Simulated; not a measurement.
# Mn2NbO3, a composed functional: a self-consistent calculation at fixed positions

Program: an electronic-structure code (development build), plane waves with its own PAW datasets. The cell is a known structure type with other elements put in, then strained and with its atoms displaced. It was generated, and needn't be a real material.

## Input

Lengths are in Å, energies in eV and positions fractional. Keys for the starting density, mixing and convergence are left out.

```yaml
crystal:
  lattice:
    - [2.684252, 4.579775, 0.01062]
    - [-2.613261, 4.538788, 0.021425]
    - [-0.007265, 0.012441, 3.5288]
  atoms:
    - { symbol: Mn, position: [0.265672, 0.331411, 0.427349], spin: 4.5 }
    - { symbol: Mn, position: [0.670128, 0.618678, 0.525356], spin: 4.5 }
    - { symbol: Nb, position: [0.995338, 0.007485, 0.014331], spin: 1.0 }
    - { symbol: O, position: [0.502257, 0.472841, 0.01537] }
    - { symbol: O, position: [0.490265, 0.021729, 0.967682] }
    - { symbol: O, position: [0.969472, 0.521044, 0.042187] }
kpoints:
  mp_grid: { grid: [4, 4, 5], shift: [0, 0, 0] }
magnetization:
  spin_polarized: true
scf:
  occupations: { method: fermi_dirac }
hamiltonian:
  pseudopotentials: { kind: paw }
  xc: { preset: r2scan0, exx: 0.297 }
basis:
  ecutwfc: 500
```

## Result

- Free energy: -14070.0159 eV per cell, -2345.0026 eV per atom (its zero depends on the PAW datasets)
- Energy extrapolated to zero smearing: -14070.0122 eV per cell
- Valence electrons: 61
- k-points at the start of the run: 42
- Spin: collinear
- Total spin moment of the cell: about 7.3 μB

Electrons near each atom are the smooth valence density's integral over a sphere (radii in Å: Mn 1.40, Nb 1.40, O 0.95). The spheres may overlap, only waves up to 11 Å⁻¹ are summed, and the values aren't ionic charges. The spin moments are the program's own, from other spheres that don't overlap.

| Atom | Electrons | Spin moment, μB |
|---|---|---|
| Mn 1 | 14.11 | 3.94 |
| Mn 2 | 13.83 | 4.29 |
| Nb 3 | 10.68 | -1.48 |
| O 4 | 5.62 | 0.09 |
| O 5 | 5.59 | 0.09 |
| O 6 | 5.70 | 0.10 |

Long-wave Fourier components of the smooth valence density, as its integral over the cell times exp(-iG·r), in electrons:

| h k l | d, Å | Re | Im |
|---|---|---|---|
| 1 0 0 | 4.611 | -3.43 | -0.43 |
| 1 1 0 | 4.559 | -9.31 | -4.21 |
| 0 1 0 | 4.550 | -11.2 | -3.82 |
| 0 0 1 | 3.529 | 1.20 | -4.64 |
| 1 0 -1 | 2.802 | 12.5 | 3.52 |
| 1 0 1 | 2.802 | 1.65 | -1.42 |
| 1 1 1 | 2.800 | 15.4 | 7.56 |
| 0 1 1 | 2.798 | 8.63 | 2.97 |
| 1 1 -1 | 2.781 | 7.52 | 2.53 |
| 0 1 -1 | 2.779 | 17.9 | -2.74 |
| 2 1 0 | 2.654 | 17.4 | 8.12 |
| 1 -1 0 | 2.648 | 19.8 | -1.62 |
| 1 2 0 | 2.619 | 18.5 | 8.17 |
| 2 0 0 | 2.306 | 2.28 | -3.67 |

This state isn't known to be the ground state.
